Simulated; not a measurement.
# Sb2Au2Eu2, a composed functional: a self-consistent calculation at fixed positions

Program: an electronic-structure code (development build), plane waves with its own PAW datasets. The cell matches entry 7209387 of the Crystallography Open Database, at 1.018 times its volume per atom.

## Input

Lengths are in Å, energies in eV and positions fractional. Keys for the starting density, mixing and convergence are left out.

```yaml
crystal:
  lattice:
    - [2.348536, 4.06778, 0.0]
    - [-2.348536, 4.06778, 0.0]
    - [0.0, 0.0, 8.53702]
  atoms:
    - { symbol: Sb, position: [0.3333, 0.3334, 0.25] }
    - { symbol: Sb, position: [0.6666, 0.6667, 0.75] }
    - { symbol: Au, position: [0.3333, 0.3334, 0.75] }
    - { symbol: Au, position: [0.6666, 0.6667, 0.25] }
    - { symbol: Eu, position: [0.0, 0.0, 0.0], spin: 7.0 }
    - { symbol: Eu, position: [0.0, 0.0, 0.5], spin: -7.0 }
kpoints:
  mp_grid: { grid: [3, 3, 1], shift: [0, 0, 0] }
magnetization:
  spin_polarized: true
scf:
  occupations: { method: gaussian, width: 0.0122 }
hamiltonian:
  pseudopotentials: { kind: paw }
  xc:
    exchange: pbe
    correlation: pbe
    exx: { coeff: 0.133, omega: 0.158 }
basis:
  ecutwfc: 420
```

## Result

The hybrid ran on the mesh above. Its free energy and density were then corrected to a 5×5×2 mesh, by adding the change that a PBE run showed between the two meshes.

- Free energy: -56816.0160 eV per cell, -9469.3360 eV per atom (its zero depends on the PAW datasets)
- Valence electrons: 102
- k-points at the start of the run: 4
- Spin: collinear
- Total spin moment of the cell: about 0.0 μB

Electrons near each atom are the smooth valence density's integral over a sphere (radii in Å: Sb 1.40, Au 1.40, Eu 1.40). The spheres may overlap, only waves up to 11 Å⁻¹ are summed, and the values aren't ionic charges. The spin moments are the program's own, from other spheres that don't overlap.

| Atom | Electrons | Spin moment, μB |
|---|---|---|
| Sb 1 | 13.25 | 0.00 |
| Sb 2 | 13.25 | 0.00 |
| Au 3 | 17.93 | 0.00 |
| Au 4 | 17.93 | 0.00 |
| Eu 5 | 14.79 | 6.93 |
| Eu 6 | 14.79 | -6.93 |

Long-wave Fourier components of the smooth valence density, as its integral over the cell times exp(-iG·r), in electrons:

| h k l | d, Å | Re | Im |
|---|---|---|---|
| 0 0 2 | 4.269 | -27.2 | 0.00 |
| 0 1 0 | 4.068 | -1.35 | 0.01 |
| 1 0 0 | 4.068 | -1.35 | -0.01 |
| 1 1 0 | 4.068 | -1.34 | 0.00 |
| 0 1 1 | 3.672 | 5.71 | 0.00 |
| 0 1 -1 | 3.672 | -5.71 | 0.00 |
| 1 0 1 | 3.672 | 5.71 | 0.00 |
| 1 0 -1 | 3.672 | -5.71 | 0.00 |
| 1 1 1 | 3.672 | -5.71 | 0.00 |
| 1 1 -1 | 3.672 | 5.71 | 0.00 |
| 0 1 2 | 2.945 | 39.5 | -0.01 |
| 0 1 -2 | 2.945 | 39.5 | -0.01 |
| 1 0 2 | 2.945 | 39.5 | 0.01 |
| 1 0 -2 | 2.945 | 39.5 | 0.01 |

This state isn't known to be the ground state.
